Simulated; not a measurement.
# Lu6WBi2, r2SCAN with spin-orbit coupling: a self-consistent calculation at fixed positions

Program: an electronic-structure code (development build), plane waves with its own PAW datasets. The cell is a known structure type with other elements put in, at an estimated volume. It was generated, and needn't be a real material.

## Input

Lengths are in Å, energies in eV and positions fractional. Keys for the starting density, mixing and convergence are left out.

```yaml
crystal:
  lattice:
    - [4.04046, 6.99828, 0.0]
    - [-4.04046, 6.99828, 0.0]
    - [0.0, 0.0, 4.341394]
  atoms:
    - { symbol: Lu, position: [0.2407, 0.7593, 0.0] }
    - { symbol: Lu, position: [0.7593, 0.0, 0.0] }
    - { symbol: Lu, position: [0.0, 0.2407, 0.0] }
    - { symbol: W, position: [0.0, 0.0, 0.5] }
    - { symbol: Lu, position: [0.6041, 0.3959, 0.5] }
    - { symbol: Lu, position: [0.3959, 0.0, 0.5] }
    - { symbol: Lu, position: [0.0, 0.6041, 0.5] }
    - { symbol: Bi, position: [0.3333, 0.3334, 0.0] }
    - { symbol: Bi, position: [0.6667, 0.6666, 0.0] }
kpoints:
  mp_grid: { grid: [3, 3, 4], shift: [0.0, 0.0, 0.0] }
magnetization:
  noncollinear: true
  spin_orbit: true
scf:
  occupations: { method: fermi_dirac }
hamiltonian:
  pseudopotentials: { kind: paw_fr }
  xc: r2scan
basis:
  ecutwfc: 500
```

## Result

- Free energy: -123444.7290 eV per cell, -13716.0810 eV per atom (its zero depends on the PAW datasets)
- Energy extrapolated to zero smearing: -123444.6602 eV per cell
- Valence electrons: 194
- k-points at the start of the run: 12
- Spin: spinor wavefunctions, with every site's spin moment under 0.01 μB

Electrons near each atom are the smooth valence density's integral over a sphere (radii in Å: Lu 1.40, W 1.40, Bi 1.40). The spheres may overlap, only waves up to 11 Å⁻¹ are summed, and the values aren't ionic charges.

| Atom | Electrons |
|---|---|
| Lu 1 | 22.92 |
| Lu 2 | 22.92 |
| Lu 3 | 22.92 |
| W 4 | 12.38 |
| Lu 5 | 22.74 |
| Lu 6 | 22.73 |
| Lu 7 | 22.74 |
| Bi 8 | 13.14 |
| Bi 9 | 13.14 |

Long-wave Fourier components of the smooth valence density, as its integral over the cell times exp(-iG·r), in electrons:

| h k l | d, Å | Re | Im |
|---|---|---|---|
| 0 1 0 | 6.998 | 11.6 | 0.00 |
| 1 1 0 | 6.998 | 11.6 | 0.00 |
| 1 0 0 | 6.998 | 11.6 | 0.00 |
| 0 0 1 | 4.341 | 11.5 | 0.00 |
| 1 2 0 | 4.040 | -13.3 | -5.89 |
| 1 -1 0 | 4.040 | -13.3 | -5.89 |
| 2 1 0 | 4.040 | -13.3 | 5.89 |
| 0 1 1 | 3.689 | 13.8 | 0.00 |
| 0 1 -1 | 3.689 | 13.8 | 0.00 |
| 1 0 1 | 3.689 | 13.8 | 0.00 |
| 1 0 -1 | 3.689 | 13.8 | 0.00 |
| 1 1 1 | 3.689 | 13.8 | 0.00 |
| 1 1 -1 | 3.689 | 13.8 | 0.00 |
| 0 2 0 | 3.499 | 9.01 | 0.00 |

This state isn't known to be the ground state.
